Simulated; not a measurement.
# Ge2Zn2Y2, PBEsol: a self-consistent calculation at fixed positions

Program: an electronic-structure code (development build), plane waves with its own PAW datasets. The cell is a known structure type with other elements put in, then strained and with its atoms displaced. It was generated, and needn't be a real material.

## Input

Lengths are in Å, energies in eV and positions fractional. Keys for the starting density, mixing and convergence are left out.

```yaml
crystal:
  lattice:
    - [2.144258, 3.71118, 0.067494]
    - [-2.127006, 3.70122, 0.024957]
    - [0.070496, 0.08846, 7.138442]
  atoms:
    - { symbol: Ge, position: [0.335377, 0.33803, 0.834476] }
    - { symbol: Ge, position: [0.685139, 0.622695, 0.356747] }
    - { symbol: Zn, position: [0.357071, 0.383845, 0.240457] }
    - { symbol: Zn, position: [0.692027, 0.726664, 0.731506] }
    - { symbol: "Y", position: [0.046986, 0.958612, 0.034717] }
    - { symbol: "Y", position: [0.036451, 0.988054, 0.544177] }
kpoints:
  mp_grid: { grid: [5, 5, 3], shift: [0.0, 0.5, 0.5] }
magnetization:
  spin_polarized: false
scf:
  occupations: { method: fermi_dirac }
  lower_state_search: "off"
hamiltonian:
  pseudopotentials: { kind: paw }
  xc: pbesol
basis:
  ecutwfc: 420
```

## Result

- Free energy: -22661.2537 eV per cell, -3776.8756 eV per atom (its zero depends on the PAW datasets)
- Energy extrapolated to zero smearing: -22661.1941 eV per cell
- Valence electrons: 74
- k-points at the start of the run: 38
- Spin: not polarised

Electrons near each atom are the smooth valence density's integral over a sphere (radii in Å: Ge 1.40, Zn 1.40, Y 1.40). The spheres may overlap, only waves up to 11 Å⁻¹ are summed, and the values aren't ionic charges.

| Atom | Electrons |
|---|---|
| Ge 1 | 13.18 |
| Ge 2 | 13.22 |
| Zn 3 | 11.55 |
| Zn 4 | 11.61 |
| Y 5 | 9.05 |
| Y 6 | 9.12 |

Long-wave Fourier components of the smooth valence density, as its integral over the cell times exp(-iG·r), in electrons:

| h k l | d, Å | Re | Im |
|---|---|---|---|
| 0 0 1 | 7.136 | -1.99 | 1.51 |
| 1 0 0 | 3.707 | -6.35 | -1.38 |
| 1 1 0 | 3.705 | -4.51 | 3.03 |
| 0 1 0 | 3.693 | -8.98 | 3.53 |
| 0 0 2 | 3.568 | -14.6 | 10.4 |
| 1 0 1 | 3.330 | -0.32 | -10.7 |
| 1 1 1 | 3.322 | -1.10 | 4.14 |
| 0 1 -1 | 3.286 | 2.78 | -15.9 |
| 0 1 1 | 3.274 | 0.12 | -2.30 |
| 1 1 -1 | 3.256 | 2.83 | 20.2 |
| 1 0 -1 | 3.251 | 0.12 | -13.4 |
| 1 0 2 | 2.610 | 16.5 | -11.3 |
| 1 1 2 | 2.603 | 18.2 | -15.8 |
| 0 1 -2 | 2.572 | 15.4 | 14.4 |

This state isn't known to be the ground state.
